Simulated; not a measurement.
# Co4Eu2Ga8O6La2, PBEsol: a self-consistent calculation at fixed positions

Program: an electronic-structure code (development build), plane waves with its own PAW datasets. The cell is a stack of two films. It was generated, and needn't be a real material.

## Input

Lengths are in Å, energies in eV and positions fractional. Keys for the starting density, mixing and convergence are left out.

```yaml
crystal:
  lattice:
    - [5.937051, -0.092368, -0.09489]
    - [0.083006, -5.411606, -0.000966]
    - [-0.169037, 0.001915, 10.901548]
  atoms:
    - { symbol: Co, position: [0.200198, 0.154997, 0.425917] }
    - { symbol: Co, position: [0.658696, 0.670004, 0.173877] }
    - { symbol: Co, position: [0.652016, 0.151145, 0.175818] }
    - { symbol: Co, position: [0.173202, 0.645988, 0.418388] }
    - { symbol: Eu, position: [0.168861, 0.926548, 0.097906] }
    - { symbol: Eu, position: [0.681585, 0.39656, 0.499788] }
    - { symbol: Ga, position: [0.494527, 0.895533, 0.352184] }
    - { symbol: Ga, position: [0.349113, 0.409109, 0.254356] }
    - { symbol: Ga, position: [0.882454, 0.414559, 0.033461] }
    - { symbol: Ga, position: [0.966301, 0.912462, 0.570766] }
    - { symbol: Ga, position: [0.880898, 0.905471, 0.342118] }
    - { symbol: Ga, position: [0.963678, 0.416052, 0.267848] }
    - { symbol: Ga, position: [0.349693, 0.796444, 0.697354] }
    - { symbol: Ga, position: [0.875179, 0.291982, 0.696245] }
    - { symbol: O, position: [0.582753, 0.520907, 0.726061] }
    - { symbol: O, position: [0.078824, 0.59434, 0.68262] }
    - { symbol: O, position: [0.919578, 0.297453, 0.885101] }
    - { symbol: O, position: [0.141211, 0.088143, 0.689865] }
    - { symbol: O, position: [0.652087, 0.016035, 0.728893] }
    - { symbol: O, position: [0.309344, 0.778615, 0.880822] }
    - { symbol: La, position: [0.365283, 0.309092, 0.880865] }
    - { symbol: La, position: [0.863482, 0.794071, 0.879318] }
kpoints:
  mp_grid: { grid: [3, 4, 2], shift: [0.5, 0.0, 0.5] }
magnetization:
  spin_polarized: false
scf:
  occupations: { method: gaussian, width: 0.1137 }
  lower_state_search: "off"
hamiltonian:
  pseudopotentials: { kind: paw }
  xc: pbesol
basis:
  ecutwfc: 420
```

## Result

- Free energy: -83324.4714 eV per cell, -3787.4760 eV per atom (its zero depends on the PAW datasets)
- Energy extrapolated to zero smearing: -83324.1153 eV per cell
- Valence electrons: 264
- k-points at the start of the run: 12
- Spin: not polarised

Electrons near each atom are the smooth valence density's integral over a sphere (radii in Å: Co 1.39, Eu 1.40, Ga 1.40, O 0.95, La 1.40). The spheres may overlap, only waves up to 11 Å⁻¹ are summed, and the values aren't ionic charges.

| Atom | Electrons |
|---|---|
| Co 1 | 16.63 |
| Co 2 | 16.65 |
| Co 3 | 16.61 |
| Co 4 | 16.75 |
| Eu 5 | 14.77 |
| Eu 6 | 14.83 |
| Ga 7 | 12.32 |
| Ga 8 | 12.31 |
| Ga 9 | 12.90 |
| Ga 10 | 12.50 |
| Ga 11 | 12.42 |
| Ga 12 | 12.41 |
| Ga 13 | 12.48 |
| Ga 14 | 12.82 |
| O 15 | 5.62 |
| O 16 | 5.61 |
| O 17 | 5.73 |
| O 18 | 5.74 |
| O 19 | 5.61 |
| O 20 | 5.59 |
| La 21 | 8.10 |
| La 22 | 8.29 |

Long-wave Fourier components of the smooth valence density, as its integral over the cell times exp(-iG·r), in electrons:

| h k l | d, Å | Re | Im |
|---|---|---|---|
| 0 0 1 | 10.898 | -23.5 | -29.6 |
| 1 0 0 | 5.933 | 21.5 | 5.46 |
| 0 0 2 | 5.449 | -29.2 | -0.10 |
| 0 1 0 | 5.410 | 0.25 | 0.53 |
| 1 0 -1 | 5.281 | -12.8 | 6.34 |
| 1 0 1 | 5.143 | -3.76 | 25.2 |
| 0 1 1 | 4.846 | -7.21 | -0.79 |
| 0 1 -1 | 4.845 | -5.61 | -5.46 |
| 1 0 -2 | 4.077 | -5.34 | -13.9 |
| 1 1 0 | 4.060 | 18.0 | -19.4 |
| 1 0 2 | 3.952 | 51.4 | -8.29 |
| 1 -1 0 | 3.937 | -16.7 | -6.49 |
| 0 1 2 | 3.840 | -1.00 | -4.67 |
| 0 1 -2 | 3.838 | 4.36 | 0.66 |

This state isn't known to be the ground state.
